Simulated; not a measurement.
# Sc4Co6Si2, a composed functional: a self-consistent calculation at fixed positions

Program: an electronic-structure code (development build), plane waves with its own PAW datasets. The cell matches entry 1533994 of the Crystallography Open Database, at 0.997 times its volume per atom.

## Input

Lengths are in Å, energies in eV and positions fractional. Keys for the starting density, mixing and convergence are left out.

```yaml
crystal:
  lattice:
    - [4.93973099, 0.0, 0.0]
    - [-2.46986549, 4.2779369, 0.0]
    - [0.0, 0.0, 7.90157171]
  atoms:
    - { symbol: Sc, position: [0.3333, 0.6667, 0.0625] }
    - { symbol: Sc, position: [0.6666, 0.3333, 0.5625] }
    - { symbol: Sc, position: [0.3333, 0.6667, 0.4375] }
    - { symbol: Sc, position: [0.6667, 0.3334, 0.9375] }
    - { symbol: Co, position: [0.16667, 0.33334, 0.25] }
    - { symbol: Co, position: [0.83333, 0.16667, 0.75] }
    - { symbol: Co, position: [0.66666, 0.83333, 0.25] }
    - { symbol: Co, position: [0.83333, 0.66666, 0.75] }
    - { symbol: Co, position: [0.16667, 0.83333, 0.25] }
    - { symbol: Co, position: [0.33334, 0.16667, 0.75] }
    - { symbol: Si, position: [0.0, 0.0, 0.0] }
    - { symbol: Si, position: [0.0, 0.0, 0.5] }
kpoints:
  mp_grid: { grid: [4, 4, 3], shift: [0.0, 0.0, 0.5] }
magnetization:
  spin_polarized: false
scf:
  occupations: { method: methfessel_paxton, width: 0.0883 }
  lower_state_search: "off"
hamiltonian:
  pseudopotentials: { kind: paw }
  xc: { exchange: { rpw86: 0.84, slater: 0.16 }, correlation: pbe }
basis:
  ecutwfc: 420
```

## Result

- Free energy: -40637.5667 eV per cell, -3386.4639 eV per atom (its zero depends on the PAW datasets)
- Energy extrapolated to zero smearing: -40637.5658 eV per cell
- Valence electrons: 154
- k-points at the start of the run: 17
- Spin: not polarised

Electrons near each atom are the smooth valence density's integral over a sphere (radii in Å: Sc 1.40, Co 1.39, Si 1.40). The spheres may overlap, only waves up to 11 Å⁻¹ are summed, and the values aren't ionic charges.

| Atom | Electrons |
|---|---|
| Sc 1 | 10.95 |
| Sc 2 | 10.95 |
| Sc 3 | 10.95 |
| Sc 4 | 10.95 |
| Co 5 | 17.65 |
| Co 6 | 17.65 |
| Co 7 | 17.65 |
| Co 8 | 17.65 |
| Co 9 | 17.65 |
| Co 10 | 17.65 |
| Si 11 | 3.77 |
| Si 12 | 3.77 |

Long-wave Fourier components of the smooth valence density, as its integral over the cell times exp(-iG·r), in electrons:

| h k l | d, Å | Re | Im |
|---|---|---|---|
| 0 1 0 | 4.278 | 2.40 | 0.00 |
| 1 0 0 | 4.278 | 2.40 | 0.00 |
| 1 -1 0 | 4.278 | 2.40 | -0.01 |
| 0 0 2 | 3.951 | -59.6 | 0.00 |
| 0 1 1 | 3.762 | 34.3 | 0.00 |
| 0 1 -1 | 3.762 | -34.3 | 0.00 |
| 1 0 1 | 3.762 | -34.3 | 0.00 |
| 1 0 -1 | 3.762 | 34.3 | 0.00 |
| 1 -1 1 | 3.762 | 34.3 | 0.00 |
| 1 -1 -1 | 3.762 | -34.3 | 0.00 |
| 0 1 2 | 2.902 | -19.1 | 0.00 |
| 0 1 -2 | 2.902 | -19.1 | 0.00 |
| 1 0 2 | 2.902 | -19.1 | 0.00 |
| 1 0 -2 | 2.902 | -19.1 | 0.00 |

This state isn't known to be the ground state.
